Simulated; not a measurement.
# Sn4Zn4Sr2, r2SCAN: a self-consistent calculation at fixed positions

Program: an electronic-structure code (development build), plane waves with its own PAW datasets. The cell is disordered. It was generated, and needn't be a real material.

## Input

Lengths are in Å, energies in eV and positions fractional. Keys for the starting density, mixing and convergence are left out.

```yaml
crystal:
  lattice:
    - [6.431936, 0.27494, 0.389891]
    - [0.017883, 6.458616, -0.625668]
    - [-0.272958, 1.248817, 5.659737]
  atoms:
    - { symbol: Sn, position: [0.388734, 0.412513, 0.192139] }
    - { symbol: Sn, position: [0.649971, 0.187908, 0.886663] }
    - { symbol: Zn, position: [0.039945, 0.709076, 0.122942] }
    - { symbol: Zn, position: [0.948388, 0.431059, 0.608023] }
    - { symbol: Sr, position: [0.417239, 0.914748, 0.300236] }
    - { symbol: Sr, position: [0.907888, 0.906792, 0.561889] }
    - { symbol: Sn, position: [0.95951, 0.29755, 0.181094] }
    - { symbol: Sn, position: [0.220903, 0.150454, 0.834675] }
    - { symbol: Zn, position: [0.704674, 0.595233, 0.933094] }
    - { symbol: Zn, position: [0.431717, 0.505394, 0.635025] }
kpoints:
  mp_grid: { grid: [3, 3, 3], shift: [0.5, 0.0, 0.0] }
magnetization:
  spin_polarized: false
scf:
  occupations: { method: fermi_dirac }
  lower_state_search: "off"
hamiltonian:
  pseudopotentials: { kind: paw }
  xc: r2scan
basis:
  ecutwfc: 500
```

## Result

- Free energy: -44566.0437 eV per cell, -4456.6044 eV per atom (its zero depends on the PAW datasets)
- Energy extrapolated to zero smearing: -44565.9792 eV per cell
- Valence electrons: 124
- k-points at the start of the run: 14
- Spin: not polarised

Electrons near each atom are the smooth valence density's integral over a sphere (radii in Å: Sn 1.40, Zn 1.40, Sr 1.40). The spheres may overlap, only waves up to 11 Å⁻¹ are summed, and the values aren't ionic charges.

| Atom | Electrons |
|---|---|
| Sn 1 | 12.36 |
| Sn 2 | 12.43 |
| Zn 3 | 11.19 |
| Zn 4 | 11.22 |
| Sr 5 | 8.11 |
| Sr 6 | 8.12 |
| Sn 7 | 12.41 |
| Sn 8 | 12.40 |
| Zn 9 | 11.36 |
| Zn 10 | 11.22 |

Long-wave Fourier components of the smooth valence density, as its integral over the cell times exp(-iG·r), in electrons:

| h k l | d, Å | Re | Im |
|---|---|---|---|
| 1 0 0 | 6.444 | 5.26 | 0.20 |
| 0 1 0 | 6.438 | -21.3 | -18.0 |
| 0 0 1 | 5.760 | 16.7 | 3.47 |
| 1 1 0 | 4.641 | -0.63 | -1.45 |
| 0 1 1 | 4.572 | 7.41 | -6.17 |
| 1 -1 0 | 4.472 | 6.12 | -5.96 |
| 1 0 1 | 4.330 | -12.2 | -0.55 |
| 1 0 -1 | 4.259 | 6.85 | 10.3 |
| 0 1 -1 | 4.059 | -8.12 | -7.49 |
| 1 1 1 | 3.800 | 2.18 | -0.61 |
| 1 -1 -1 | 3.661 | -6.48 | -25.8 |
| 1 1 -1 | 3.452 | -8.33 | 0.28 |
| 1 -1 1 | 3.416 | 6.40 | -3.57 |
| 2 0 0 | 3.222 | 15.9 | 13.4 |

This state isn't known to be the ground state.
